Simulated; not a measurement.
# Sb4Ag2Ce2, a composed functional: a self-consistent calculation at fixed positions

Program: an electronic-structure code (development build), plane waves with its own PAW datasets. The cell is strained, with displaced atoms. It was generated, and needn't be a real material.

## Input

Lengths are in Å, energies in eV and positions fractional. Keys for the starting density, mixing and convergence are left out.

```yaml
crystal:
  lattice:
    - [4.457074, 0.106085, 0.051876]
    - [0.106085, 4.462749, 0.099493]
    - [0.127452, 0.244441, 10.815273]
  atoms:
    - { symbol: Sb, position: [0.731791, 0.256031, 0.00031] }
    - { symbol: Sb, position: [0.24271, 0.74754, 0.994086] }
    - { symbol: Ag, position: [0.737453, 0.24953, 0.490948] }
    - { symbol: Ag, position: [0.249753, 0.725572, 0.496885] }
    - { symbol: Sb, position: [0.261722, 0.241248, 0.676576] }
    - { symbol: Sb, position: [0.726657, 0.740089, 0.321294] }
    - { symbol: Ce, position: [0.252955, 0.250174, 0.234414] }
    - { symbol: Ce, position: [0.754613, 0.730182, 0.757685] }
kpoints:
  mp_grid: { grid: [4, 4, 2], shift: [0.0, 0.0, 0.0] }
magnetization:
  spin_polarized: false
scf:
  occupations: { method: fermi_dirac, width: 0.0151 }
  lower_state_search: "off"
hamiltonian:
  pseudopotentials: { kind: paw }
  xc:
    exchange: { pbe: { weight: 1.0, kappa: 0.708, mu: 0.1086 } }
    correlation: pbe
basis:
  ecutwfc: 420
```

## Result

- Free energy: -53454.0836 eV per cell, -6681.7604 eV per atom (its zero depends on the PAW datasets)
- Energy extrapolated to zero smearing: -53454.0761 eV per cell
- Valence electrons: 122
- k-points at the start of the run: 20
- Spin: not polarised

Electrons near each atom are the smooth valence density's integral over a sphere (radii in Å: Sb 1.40, Ag 1.40, Ce 1.40). The spheres may overlap, only waves up to 11 Å⁻¹ are summed, and the values aren't ionic charges.

| Atom | Electrons |
|---|---|
| Sb 1 | 13.05 |
| Sb 2 | 13.05 |
| Ag 3 | 18.02 |
| Ag 4 | 18.02 |
| Sb 5 | 13.13 |
| Sb 6 | 13.16 |
| Ce 7 | 9.26 |
| Ce 8 | 9.26 |

Long-wave Fourier components of the smooth valence density, as its integral over the cell times exp(-iG·r), in electrons:

| h k l | d, Å | Re | Im |
|---|---|---|---|
| 0 0 1 | 10.805 | -19.0 | -0.94 |
| 0 0 2 | 5.403 | 25.5 | 2.35 |
| 0 1 0 | 4.456 | -3.98 | -0.24 |
| 1 0 0 | 4.452 | -4.45 | -0.21 |
| 0 1 1 | 4.185 | 6.76 | 0.29 |
| 1 0 1 | 4.149 | 8.45 | 1.01 |
| 1 0 -1 | 4.085 | -5.55 | -1.30 |
| 0 1 -1 | 4.057 | -3.58 | -0.40 |
| 0 0 3 | 3.602 | 9.39 | -1.97 |
| 0 1 2 | 3.514 | -19.0 | -1.45 |
| 1 0 2 | 3.473 | -17.9 | -0.99 |
| 1 0 -2 | 3.400 | 16.8 | 0.20 |
| 0 1 -2 | 3.365 | 14.8 | 0.71 |
| 1 1 0 | 3.226 | 16.4 | 2.27 |

This state isn't known to be the ground state.
